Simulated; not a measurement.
# TiSnAs2S4, r2SCAN: a self-consistent calculation at fixed positions

Program: an electronic-structure code (development build), plane waves with its own PAW datasets. The cell is a known structure type with other elements put in, at an estimated volume. It was generated, and needn't be a real material.

## Input

Lengths are in Å, energies in eV and positions fractional. Keys for the starting density, mixing and convergence are left out.

```yaml
crystal:
  lattice:
    - [0.0, 5.88437934, 0.0]
    - [5.88437934, 0.0, 0.0]
    - [2.94218916, 2.94218916, -5.61783862]
  atoms:
    - { symbol: Ti, position: [0.0, 0.0, 0.0] }
    - { symbol: Sn, position: [0.5, 0.5, 0.0] }
    - { symbol: As, position: [0.25, 0.75, 0.5] }
    - { symbol: As, position: [0.75, 0.25, 0.5] }
    - { symbol: S, position: [0.377, 0.377, 0.736] }
    - { symbol: S, position: [0.623, 0.113, 0.264] }
    - { symbol: S, position: [0.887, 0.887, 0.736] }
    - { symbol: S, position: [0.113, 0.623, 0.264] }
kpoints:
  mp_grid: { grid: [4, 4, 3], shift: [0.0, 0.0, 0.0] }
magnetization:
  spin_polarized: false
scf:
  occupations: { method: fermi_dirac }
  lower_state_search: "off"
hamiltonian:
  pseudopotentials: { kind: paw }
  xc: r2scan
basis:
  ecutwfc: 500
```

## Result

- Free energy: -21894.3506 eV per cell, -2736.7938 eV per atom (its zero depends on the PAW datasets)
- Energy extrapolated to zero smearing: -21894.2438 eV per cell
- Valence electrons: 80
- k-points at the start of the run: 17
- Spin: not polarised

Electrons near each atom are the smooth valence density's integral over a sphere (radii in Å: Ti 1.40, Sn 1.40, As 1.40, S 1.32). The spheres may overlap, only waves up to 11 Å⁻¹ are summed, and the values aren't ionic charges.

| Atom | Electrons |
|---|---|
| Ti 1 | 10.65 |
| Sn 2 | 12.20 |
| As 3 | 13.90 |
| As 4 | 13.90 |
| S 5 | 5.37 |
| S 6 | 5.37 |
| S 7 | 5.37 |
| S 8 | 5.37 |

Long-wave Fourier components of the smooth valence density, as its integral over the cell times exp(-iG·r), in electrons:

| h k l | d, Å | Re | Im |
|---|---|---|---|
| 0 0 1 | 5.618 | -6.13 | 0.00 |
| 0 1 0 | 5.213 | -1.07 | 0.00 |
| 0 1 1 | 5.213 | -1.06 | 0.00 |
| 1 0 0 | 5.213 | -1.07 | 0.00 |
| 1 0 1 | 5.213 | -1.06 | 0.00 |
| 1 1 1 | 4.161 | -4.65 | 0.00 |
| 1 -1 0 | 4.161 | -4.65 | 0.00 |
| 1 1 0 | 3.344 | 37.9 | 12.3 |
| 1 1 2 | 3.344 | 37.9 | -12.3 |
| 1 -1 1 | 3.344 | 37.9 | 12.3 |
| 1 -1 -1 | 3.344 | 37.9 | -12.3 |
| 0 1 -1 | 3.160 | -1.24 | 0.00 |
| 1 0 -1 | 3.160 | -1.24 | 0.00 |
| 0 1 2 | 3.160 | -1.23 | 0.00 |

This state isn't known to be the ground state.
